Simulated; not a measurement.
# Se2PrRb, PBE +U: a self-consistent calculation at fixed positions

Program: an electronic-structure code (development build), plane waves with its own PAW datasets. The cell is a known structure type with other elements put in, then strained and with its atoms displaced. It was generated, and needn't be a real material.

## Input

Lengths are in Å, energies in eV and positions fractional. Keys for the starting density, mixing and convergence are left out.

```yaml
crystal:
  lattice:
    - [2.132758, 3.643977, -0.043421]
    - [-2.146526, 3.651926, -0.046619]
    - [0.010424, -2.526844, 7.818005]
  atoms:
    - { symbol: Se, position: [0.245873, 0.201887, 0.69321] }
    - { symbol: Se, position: [0.766042, 0.775742, 0.290222] }
    - { symbol: Pr, position: [0.486364, 0.4796, 0.498044] }
    - { symbol: Rb, position: [0.981429, 0.024041, 0.003109] }
kpoints:
  mp_grid: { grid: [5, 5, 3], shift: [0.0, 0.0, 0.0] }
magnetization:
  spin_polarized: false
scf:
  occupations: { method: fermi_dirac }
hamiltonian:
  pseudopotentials: { kind: paw }
  xc: pbe
  hubbard:
    projectors: all-electron-ortho-atomic
    sites: [{ species: Pr, l: f, u_eff: 3.11 }]
basis:
  ecutwfc: 420
```

## Result

- Free energy: -21144.8896 eV per cell, -5286.2224 eV per atom (its zero depends on the PAW datasets)
- Energy extrapolated to zero smearing: -21144.8895 eV per cell
- Valence electrons: 54
- k-points at the start of the run: 38
- Spin: not polarised

Electrons near each atom are the smooth valence density's integral over a sphere (radii in Å: Se 1.40, Pr 1.40, Rb 1.40). The spheres may overlap, only waves up to 11 Å⁻¹ are summed, and the values aren't ionic charges.

| Atom | Electrons |
|---|---|
| Se 1 | 15.17 |
| Se 2 | 15.16 |
| Pr 3 | 10.39 |
| Rb 4 | 7.48 |

Eigenvalues of the Hubbard occupation matrices (for one spin):

- Pr 3 4f: 0.01 0.01 0.01 0.02 0.03 0.04 0.99

Long-wave Fourier components of the smooth valence density, as its integral over the cell times exp(-iG·r), in electrons:

| h k l | d, Å | Re | Im |
|---|---|---|---|
| 0 0 1 | 7.786 | -12.4 | -0.77 |
| 0 0 2 | 3.893 | -7.70 | -2.19 |
| 0 1 0 | 3.644 | 3.80 | -1.28 |
| 1 0 0 | 3.634 | -0.30 | -0.06 |
| 1 1 -1 | 3.617 | -1.46 | -1.50 |
| 0 1 -1 | 3.538 | -12.3 | -0.30 |
| 1 0 -1 | 3.526 | -11.6 | 3.29 |
| 1 1 0 | 3.457 | -11.4 | 0.52 |
| 1 1 -2 | 3.128 | 31.6 | -0.41 |
| 0 1 1 | 3.104 | 29.2 | 2.44 |
| 1 0 1 | 3.101 | 31.1 | 1.30 |
| 0 1 -2 | 2.918 | 6.56 | -1.29 |
| 1 0 -2 | 2.909 | 9.63 | -1.30 |
| 1 1 1 | 2.841 | 10.7 | -0.38 |

This state isn't known to be the ground state.
